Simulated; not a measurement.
# Hg2La, r2SCANh: a self-consistent calculation at fixed positions

Program: an electronic-structure code (development build), plane waves with its own PAW datasets. The cell is a known structure type with other elements put in, at an estimated volume. It was generated, and needn't be a real material.

## Input

Lengths are in Å, energies in eV and positions fractional. Keys for the starting density, mixing and convergence are left out.

```yaml
crystal:
  lattice:
    - [2.5121, 4.351083, 0.0]
    - [-2.5121, 4.351083, 0.0]
    - [0.0, 0.0, 3.610292]
  atoms:
    - { symbol: Hg, position: [0.3333, 0.3334, 0.5] }
    - { symbol: Hg, position: [0.6666, 0.6667, 0.5] }
    - { symbol: La, position: [0.0, 0.0, 0.0] }
kpoints:
  mp_grid: { grid: [3, 3, 3], shift: [0, 0, 0] }
magnetization:
  spin_polarized: false
scf:
  occupations: { method: fermi_dirac }
hamiltonian:
  pseudopotentials: { kind: paw }
  xc: r2scanh
basis:
  ecutwfc: 500
```

## Result

The hybrid ran on the mesh above. Its free energy and density were then corrected to a 4×4×5 mesh, by adding the change that an r2SCAN run showed between the two meshes.

- Free energy: -33919.8265 eV per cell, -11306.6088 eV per atom (its zero depends on the PAW datasets)
- Valence electrons: 51
- k-points at the start of the run: 8
- Spin: not polarised

Electrons near each atom are the smooth valence density's integral over a sphere (radii in Å: Hg 1.40, La 1.40). The spheres may overlap, only waves up to 11 Å⁻¹ are summed, and the values aren't ionic charges.

| Atom | Electrons |
|---|---|
| Hg 1 | 18.69 |
| Hg 2 | 18.69 |
| La 3 | 8.14 |

Long-wave Fourier components of the smooth valence density, as its integral over the cell times exp(-iG·r), in electrons:

| h k l | d, Å | Re | Im |
|---|---|---|---|
| 0 1 0 | 4.351 | -9.42 | 0.01 |
| 1 0 0 | 4.351 | -9.42 | -0.01 |
| 1 1 0 | 4.351 | -9.41 | 0.00 |
| 0 0 1 | 3.610 | -23.5 | 0.00 |
| 0 1 1 | 2.778 | 15.1 | 0.00 |
| 0 1 -1 | 2.778 | 15.1 | 0.00 |
| 1 0 1 | 2.778 | 15.1 | 0.00 |
| 1 0 -1 | 2.778 | 15.1 | 0.00 |
| 1 1 1 | 2.778 | 15.1 | 0.00 |
| 1 1 -1 | 2.778 | 15.1 | 0.00 |
| 1 -1 0 | 2.512 | 23.7 | 0.01 |
| 1 2 0 | 2.512 | 23.7 | -0.01 |
| 2 1 0 | 2.512 | 23.7 | 0.01 |
| 0 2 0 | 2.175 | -6.84 | 0.01 |

This state isn't known to be the ground state.
